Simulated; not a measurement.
# RhLiO2, PBE: a self-consistent calculation at fixed positions

Program: an electronic-structure code (development build), plane waves with its own PAW datasets. The cell is strained, with displaced atoms. It was generated, and needn't be a real material.

## Input

Lengths are in Å, energies in eV and positions fractional. Keys for the starting density, mixing and convergence are left out.

```yaml
crystal:
  lattice:
    - [3.039736, -0.011629, -0.007773]
    - [-1.529939, 2.651479, 0.009358]
    - [-1.535494, 0.897674, 4.821028]
  atoms:
    - { symbol: Rh, position: [0.974214, 0.000376, 0.982721] }
    - { symbol: Li, position: [0.515003, 0.536925, 0.511648] }
    - { symbol: O, position: [0.300675, 0.797163, 0.746777] }
    - { symbol: O, position: [0.742952, 0.268625, 0.262827] }
kpoints:
  mp_grid: { grid: [7, 7, 4], shift: [0.5, 0.0, 0.5] }
magnetization:
  spin_polarized: false
scf:
  occupations: { method: fermi_dirac }
  lower_state_search: "off"
hamiltonian:
  pseudopotentials: { kind: paw }
  xc: pbe
basis:
  ecutwfc: 420
```

## Result

- Free energy: -7741.7801 eV per cell, -1935.4450 eV per atom (its zero depends on the PAW datasets)
- Energy extrapolated to zero smearing: -7741.7779 eV per cell
- Valence electrons: 32
- k-points at the start of the run: 98
- Spin: not polarised

Electrons near each atom are the smooth valence density's integral over a sphere (radii in Å: Rh 1.40, Li 1.40, O 0.95). The spheres may overlap, only waves up to 11 Å⁻¹ are summed, and the values aren't ionic charges.

| Atom | Electrons |
|---|---|
| Rh 1 | 16.37 |
| Li 2 | 3.35 |
| O 3 | 5.67 |
| O 4 | 5.58 |

Long-wave Fourier components of the smooth valence density, as the integral over the cell of the density times exp(-iG·r), in electrons:

| h k l | d, Å | Re | Im |
|---|---|---|---|
| 0 0 1 | 4.815 | 10.9 | 1.65 |
| 1 -1 -1 | 2.604 | 8.77 | 0.26 |
| 0 1 0 | 2.600 | 8.34 | 0.21 |
| 1 0 0 | 2.584 | 6.02 | 1.83 |
| 0 1 1 | 2.487 | 2.99 | 2.26 |
| 1 -1 0 | 2.478 | 2.82 | 1.16 |
| 1 0 -1 | 2.471 | 3.15 | 1.24 |
| 0 0 2 | 2.408 | 2.69 | 2.09 |
| 1 -1 -2 | 2.140 | 15.2 | 0.85 |
| 0 1 -1 | 2.130 | 15.1 | -2.18 |
| 1 0 1 | 2.122 | 14.8 | 0.65 |
| 0 1 2 | 1.955 | 5.07 | 1.91 |
| 1 0 -2 | 1.946 | 6.63 | -0.56 |
| 1 -1 1 | 1.944 | 4.56 | 1.63 |

This state isn't known to be the ground state.
